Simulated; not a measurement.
# Ta4Te4Se4Ga, PBE: a self-consistent calculation at fixed positions

Program: an electronic-structure code (development build), plane waves with its own PAW datasets. The cell is disordered. It was generated, and needn't be a real material.

## Input

Lengths are in Å, energies in eV and positions fractional. Keys for the starting density, mixing and convergence are left out.

```yaml
crystal:
  lattice:
    - [6.720397, -0.057386, -0.386449]
    - [0.356295, 7.248827, 1.103607]
    - [0.100077, 0.676787, 7.245315]
  atoms:
    - { symbol: Ta, position: [0.527535, 0.97378, 0.573581] }
    - { symbol: Ta, position: [0.861207, 0.031734, 0.234807] }
    - { symbol: Ta, position: [0.020417, 0.44199, 0.987143] }
    - { symbol: Ta, position: [0.368245, 0.357928, 0.689539] }
    - { symbol: Te, position: [0.981519, 0.305167, 0.466846] }
    - { symbol: Te, position: [0.484905, 0.500858, 0.03711] }
    - { symbol: Te, position: [0.469793, 0.679314, 0.342401] }
    - { symbol: Te, position: [0.824586, 0.629814, 0.5912] }
    - { symbol: Se, position: [0.542826, 0.922122, 0.99431] }
    - { symbol: Se, position: [0.065268, 0.666133, 0.275082] }
    - { symbol: Se, position: [0.787346, 0.179499, 0.803854] }
    - { symbol: Se, position: [0.179703, 0.884052, 0.841296] }
    - { symbol: Ga, position: [0.322385, 0.131207, 0.182362] }
kpoints:
  mp_grid: { grid: [3, 3, 3], shift: [0.0, 0.5, 0.0] }
magnetization:
  spin_polarized: false
scf:
  occupations: { method: fermi_dirac }
  lower_state_search: "off"
hamiltonian:
  pseudopotentials: { kind: paw }
  xc: pbe
basis:
  ecutwfc: 420
```

## Result

- Free energy: -93297.8931 eV per cell, -7176.7610 eV per atom (its zero depends on the PAW datasets)
- Energy extrapolated to zero smearing: -93297.6818 eV per cell
- Valence electrons: 193
- k-points at the start of the run: 14
- Spin: not polarised

Electrons near each atom are the smooth valence density's integral over a sphere (radii in Å: Ta 1.40, Te 1.40, Se 1.40, Ga 1.40). The spheres may overlap, only waves up to 11 Å⁻¹ are summed, and the values aren't ionic charges.

| Atom | Electrons |
|---|---|
| Ta 1 | 10.70 |
| Ta 2 | 10.71 |
| Ta 3 | 10.70 |
| Ta 4 | 10.70 |
| Te 5 | 14.05 |
| Te 6 | 14.05 |
| Te 7 | 14.12 |
| Te 8 | 14.05 |
| Se 9 | 14.98 |
| Se 10 | 14.99 |
| Se 11 | 14.92 |
| Se 12 | 14.76 |
| Ga 13 | 11.76 |

Long-wave Fourier components of the smooth valence density, as its integral over the cell times exp(-iG·r), in electrons:

| h k l | d, Å | Re | Im |
|---|---|---|---|
| 0 1 0 | 7.116 | 0.66 | 4.12 |
| 0 0 1 | 7.051 | 8.44 | -3.85 |
| 1 0 0 | 6.719 | -4.04 | -0.68 |
| 0 1 1 | 5.760 | 26.7 | 3.62 |
| 1 0 -1 | 4.999 | -2.95 | -9.94 |
| 1 1 0 | 4.995 | -7.51 | -6.82 |
| 1 -1 0 | 4.783 | -19.9 | 14.8 |
| 1 0 1 | 4.739 | -25.5 | -14.2 |
| 0 1 -1 | 4.491 | -2.84 | -8.84 |
| 1 -1 -1 | 4.391 | -13.9 | 6.83 |
| 1 1 1 | 4.355 | 15.6 | 12.9 |
| 1 1 -1 | 3.844 | 12.7 | 1.46 |
| 1 -1 1 | 3.632 | 6.44 | -9.20 |
| 0 2 0 | 3.558 | 7.20 | -7.69 |

This state isn't known to be the ground state.
